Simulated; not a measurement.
# Re4Rh4Ge4, a composed functional +U: a self-consistent calculation at fixed positions

Program: an electronic-structure code (development build), plane waves with its own PAW datasets. The cell is a known structure type with other elements put in, at an estimated volume. It was generated, and needn't be a real material.

## Input

Lengths are in Å, energies in eV and positions fractional. Keys for the starting density, mixing and convergence are left out.

```yaml
crystal:
  lattice:
    - [5.131575, 0.0, 0.0]
    - [0.0, 3.740347, 0.0]
    - [0.0, 0.0, 10.215121]
  atoms:
    - { symbol: Re, position: [0.1194, 0.25, 0.35634] }
    - { symbol: Re, position: [0.3806, 0.75, 0.85634] }
    - { symbol: Re, position: [0.6194, 0.25, 0.14366] }
    - { symbol: Re, position: [0.8806, 0.75, 0.64366] }
    - { symbol: Rh, position: [0.1006, 0.25, 0.04415] }
    - { symbol: Rh, position: [0.3994, 0.75, 0.54415] }
    - { symbol: Rh, position: [0.6006, 0.25, 0.45585] }
    - { symbol: Rh, position: [0.8994, 0.75, 0.95585] }
    - { symbol: Ge, position: [0.3646, 0.25, 0.62877] }
    - { symbol: Ge, position: [0.1354, 0.75, 0.12877] }
    - { symbol: Ge, position: [0.8646, 0.25, 0.87123] }
    - { symbol: Ge, position: [0.6354, 0.75, 0.37123] }
kpoints:
  mp_grid: { grid: [4, 5, 2], shift: [0.5, 0.0, 0.0] }
magnetization:
  spin_polarized: false
scf:
  occupations: { method: fermi_dirac }
  lower_state_search: "off"
hamiltonian:
  pseudopotentials: { kind: paw }
  xc:
    exchange: { pbe: { weight: 1.0, kappa: 1.292, mu: 0.2098 } }
    correlation: { pbe: { weight: 1.0, beta: 0.0882 } }
  hubbard:
    projectors: all-electron-ortho-atomic
    sites:
      - { species: Re, l: d, u_eff: 2.03 }
      - { species: Rh, l: d, u_eff: 3.03 }
basis:
  ecutwfc: 420
```

## Result

- Free energy: -86098.5414 eV per cell, -7174.8784 eV per atom (its zero depends on the PAW datasets)
- Energy extrapolated to zero smearing: -86098.3176 eV per cell
- Valence electrons: 184
- k-points at the start of the run: 12
- Spin: not polarised

Electrons near each atom are the smooth valence density's integral over a sphere (radii in Å: Re 1.40, Rh 1.40, Ge 1.40). The spheres may overlap, only waves up to 11 Å⁻¹ are summed, and the values aren't ionic charges.

| Atom | Electrons |
|---|---|
| Re 1 | 13.15 |
| Re 2 | 13.15 |
| Re 3 | 13.15 |
| Re 4 | 13.15 |
| Rh 5 | 17.78 |
| Rh 6 | 17.78 |
| Rh 7 | 17.78 |
| Rh 8 | 17.78 |
| Ge 9 | 14.35 |
| Ge 10 | 14.35 |
| Ge 11 | 14.35 |
| Ge 12 | 14.35 |

Eigenvalues of the Hubbard occupation matrices (for one spin):

- Re 1 5d: 0.48 0.58 0.62 0.63 0.66
- Re 2 5d: 0.48 0.58 0.62 0.63 0.66
- Re 3 5d: 0.48 0.58 0.62 0.63 0.66
- Re 4 5d: 0.48 0.58 0.62 0.63 0.66
- Rh 5 4d: 0.83 0.83 0.87 0.88 0.89
- Rh 6 4d: 0.83 0.83 0.87 0.88 0.89
- Rh 7 4d: 0.83 0.83 0.87 0.88 0.89
- Rh 8 4d: 0.83 0.83 0.87 0.88 0.89

Long-wave Fourier components of the smooth valence density, as its integral over the cell times exp(-iG·r), in electrons:

| h k l | d, Å | Re | Im |
|---|---|---|---|
| 0 0 2 | 5.108 | 35.5 | 0.00 |
| 1 0 1 | 4.585 | 43.5 | 0.00 |
| 1 0 -1 | 4.585 | 43.5 | 0.00 |
| 1 0 2 | 3.620 | -21.4 | 0.00 |
| 1 0 -2 | 3.620 | 21.4 | 0.00 |
| 0 1 1 | 3.512 | -12.7 | 0.00 |
| 0 1 -1 | 3.512 | 12.7 | 0.00 |
| 1 1 1 | 2.898 | 8.95 | 0.00 |
| 1 1 -1 | 2.898 | 8.95 | 0.00 |
| 1 -1 1 | 2.898 | -8.95 | 0.00 |
| 1 -1 -1 | 2.898 | -8.95 | 0.00 |
| 1 0 3 | 2.837 | 24.0 | 0.00 |
| 1 0 -3 | 2.837 | 24.0 | 0.00 |
| 1 1 2 | 2.601 | 26.6 | 0.00 |

This state isn't known to be the ground state.
